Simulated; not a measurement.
# Cd2Yb4Se8, PBE: a self-consistent calculation at fixed positions

Program: an electronic-structure code (development build), plane waves with its own PAW datasets. The cell is strained, with displaced atoms. It was generated, and needn't be a real material.

## Input

Lengths are in Å, energies in eV and positions fractional. Keys for the starting density, mixing and convergence are left out.

```yaml
crystal:
  lattice:
    - [0.043823, 5.759556, 5.68718]
    - [5.934306, 0.016735, 5.714267]
    - [5.918064, 5.770402, 0.032977]
  atoms:
    - { symbol: Cd, position: [0.019897, 0.997394, 0.967733] }
    - { symbol: Cd, position: [0.245935, 0.247436, 0.251608] }
    - { symbol: Yb, position: [0.61549, 0.631505, 0.650064] }
    - { symbol: Yb, position: [0.128251, 0.617806, 0.618929] }
    - { symbol: Yb, position: [0.625353, 0.632929, 0.108199] }
    - { symbol: Yb, position: [0.628523, 0.112169, 0.633542] }
    - { symbol: Se, position: [0.396094, 0.367214, 0.368253] }
    - { symbol: Se, position: [0.364289, 0.872355, 0.907112] }
    - { symbol: Se, position: [0.382185, 0.38349, 0.828765] }
    - { symbol: Se, position: [0.847663, 0.395494, 0.875725] }
    - { symbol: Se, position: [0.872402, 0.385021, 0.386621] }
    - { symbol: Se, position: [0.873702, 0.864407, 0.858644] }
    - { symbol: Se, position: [0.354905, 0.885017, 0.360916] }
    - { symbol: Se, position: [0.896673, 0.860176, 0.356047] }
kpoints:
  mp_grid: { grid: [3, 3, 3], shift: [0.5, 0.5, 0.0] }
magnetization:
  spin_polarized: false
scf:
  occupations: { method: fermi_dirac }
  lower_state_search: "off"
hamiltonian:
  pseudopotentials: { kind: paw }
  xc: pbe
basis:
  ecutwfc: 420
```

## Result

- Free energy: -115457.6517 eV per cell, -8246.9751 eV per atom (its zero depends on the PAW datasets)
- Energy extrapolated to zero smearing: -115457.2836 eV per cell
- Valence electrons: 264
- k-points at the start of the run: 14
- Spin: not polarised

Electrons near each atom are the smooth valence density's integral over a sphere (radii in Å: Cd 1.40, Yb 1.40, Se 1.40). The spheres may overlap, only waves up to 11 Å⁻¹ are summed, and the values aren't ionic charges.

| Atom | Electrons |
|---|---|
| Cd 1 | 18.88 |
| Cd 2 | 18.84 |
| Yb 3 | 21.99 |
| Yb 4 | 22.00 |
| Yb 5 | 22.04 |
| Yb 6 | 21.98 |
| Se 7 | 15.06 |
| Se 8 | 15.27 |
| Se 9 | 15.13 |
| Se 10 | 15.14 |
| Se 11 | 15.04 |
| Se 12 | 15.16 |
| Se 13 | 15.08 |
| Se 14 | 15.02 |

Long-wave Fourier components of the smooth valence density, as its integral over the cell times exp(-iG·r), in electrons:

| h k l | d, Å | Re | Im |
|---|---|---|---|
| 1 1 1 | 6.709 | -13.6 | -20.0 |
| 0 1 0 | 6.684 | -13.5 | 18.0 |
| 0 0 1 | 6.659 | -9.34 | 19.8 |
| 1 0 0 | 6.643 | -13.5 | 9.83 |
| 0 1 1 | 5.904 | 1.13 | 4.37 |
| 1 0 1 | 5.757 | -11.5 | 1.06 |
| 1 1 0 | 5.684 | 1.64 | -2.68 |
| 1 1 2 | 4.131 | 32.8 | -6.66 |
| 1 2 1 | 4.116 | 31.6 | 3.53 |
| 1 -1 0 | 4.112 | 31.7 | -9.92 |
| 1 0 -1 | 4.074 | 31.4 | 5.58 |
| 2 1 1 | 4.047 | 30.9 | 10.9 |
| 0 1 -1 | 4.043 | 32.0 | 11.0 |
| 1 2 2 | 3.555 | 34.4 | -38.7 |

This state isn't known to be the ground state.
